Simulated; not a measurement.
# Gd4Ge8Ni4, PBE: a self-consistent calculation at fixed positions

Program: an electronic-structure code (development build), plane waves with its own PAW datasets. The cell is a known structure type with other elements put in, then strained and with its atoms displaced. It was generated, and needn't be a real material.

## Input

Lengths are in Å, energies in eV and positions fractional. Keys for the starting density, mixing and convergence are left out.

```yaml
crystal:
  lattice:
    - [0.047306, 8.709552, 0.038259]
    - [4.230343, 0.023086, -0.002013]
    - [2.142677, 4.3306, -8.056499]
  atoms:
    - { symbol: Gd, position: [0.691489, 0.210729, 0.601878] }
    - { symbol: Gd, position: [0.293367, 0.792879, 0.419212] }
    - { symbol: Gd, position: [0.264543, 0.99715, 0.983555] }
    - { symbol: Gd, position: [0.739679, 0.974086, 0.0039] }
    - { symbol: Ge, position: [0.358564, 0.192474, 0.611171] }
    - { symbol: Ge, position: [0.040041, 0.2069, 0.611543] }
    - { symbol: Ge, position: [0.645794, 0.798874, 0.390663] }
    - { symbol: Ge, position: [0.969724, 0.8078, 0.397868] }
    - { symbol: Ge, position: [0.920295, 0.417584, 0.157954] }
    - { symbol: Ge, position: [0.078275, 0.58119, 0.83719] }
    - { symbol: Ge, position: [0.578933, 0.582576, 0.855859] }
    - { symbol: Ge, position: [0.429797, 0.426051, 0.156998] }
    - { symbol: Ni, position: [0.609034, 0.333749, 0.303464] }
    - { symbol: Ni, position: [0.093238, 0.365142, 0.301613] }
    - { symbol: Ni, position: [0.397832, 0.668632, 0.697345] }
    - { symbol: Ni, position: [0.88664, 0.642346, 0.711403] }
kpoints:
  mp_grid: { grid: [3, 5, 3], shift: [0.5, 0.5, 0.5] }
magnetization:
  spin_polarized: false
scf:
  occupations: { method: fermi_dirac }
  lower_state_search: "off"
hamiltonian:
  pseudopotentials: { kind: paw }
  xc: pbe
basis:
  ecutwfc: 420
```

## Result

- Free energy: -95030.2101 eV per cell, -5939.3881 eV per atom (its zero depends on the PAW datasets)
- Energy extrapolated to zero smearing: -95028.4848 eV per cell
- Valence electrons: 256
- k-points at the start of the run: 23
- Spin: not polarised

Electrons near each atom are the smooth valence density's integral over a sphere (radii in Å: Gd 1.40, Ge 1.40, Ni 1.38). The spheres may overlap, only waves up to 11 Å⁻¹ are summed, and the values aren't ionic charges.

| Atom | Electrons |
|---|---|
| Gd 1 | 15.98 |
| Gd 2 | 15.95 |
| Gd 3 | 15.77 |
| Gd 4 | 15.85 |
| Ge 5 | 13.19 |
| Ge 6 | 13.03 |
| Ge 7 | 13.11 |
| Ge 8 | 13.06 |
| Ge 9 | 12.96 |
| Ge 10 | 12.98 |
| Ge 11 | 13.20 |
| Ge 12 | 13.10 |
| Ni 13 | 17.93 |
| Ni 14 | 17.82 |
| Ni 15 | 17.93 |
| Ni 16 | 17.90 |

Long-wave Fourier components of the smooth valence density, as its integral over the cell times exp(-iG·r), in electrons:

| h k l | d, Å | Re | Im |
|---|---|---|---|
| 0 0 1 | 8.074 | -27.1 | 3.85 |
| 1 0 0 | 7.694 | -3.64 | 2.06 |
| 1 0 1 | 7.637 | 1.36 | 1.34 |
| 1 0 -1 | 4.597 | -5.06 | 4.05 |
| 1 0 2 | 4.561 | -4.42 | -0.70 |
| 2 0 1 | 4.354 | -36.5 | -1.20 |
| 0 1 1 | 4.093 | -27.5 | 4.64 |
| 0 1 0 | 4.091 | -27.4 | 3.22 |
| 0 0 2 | 4.037 | -21.2 | 2.82 |
| 2 0 0 | 3.847 | 9.92 | -2.23 |
| 1 1 1 | 3.821 | -0.70 | -3.32 |
| 2 0 2 | 3.819 | 13.3 | -2.20 |
| 1 -1 0 | 3.789 | -8.04 | -1.87 |
| 1 1 0 | 3.458 | -2.15 | -2.65 |

This state isn't known to be the ground state.
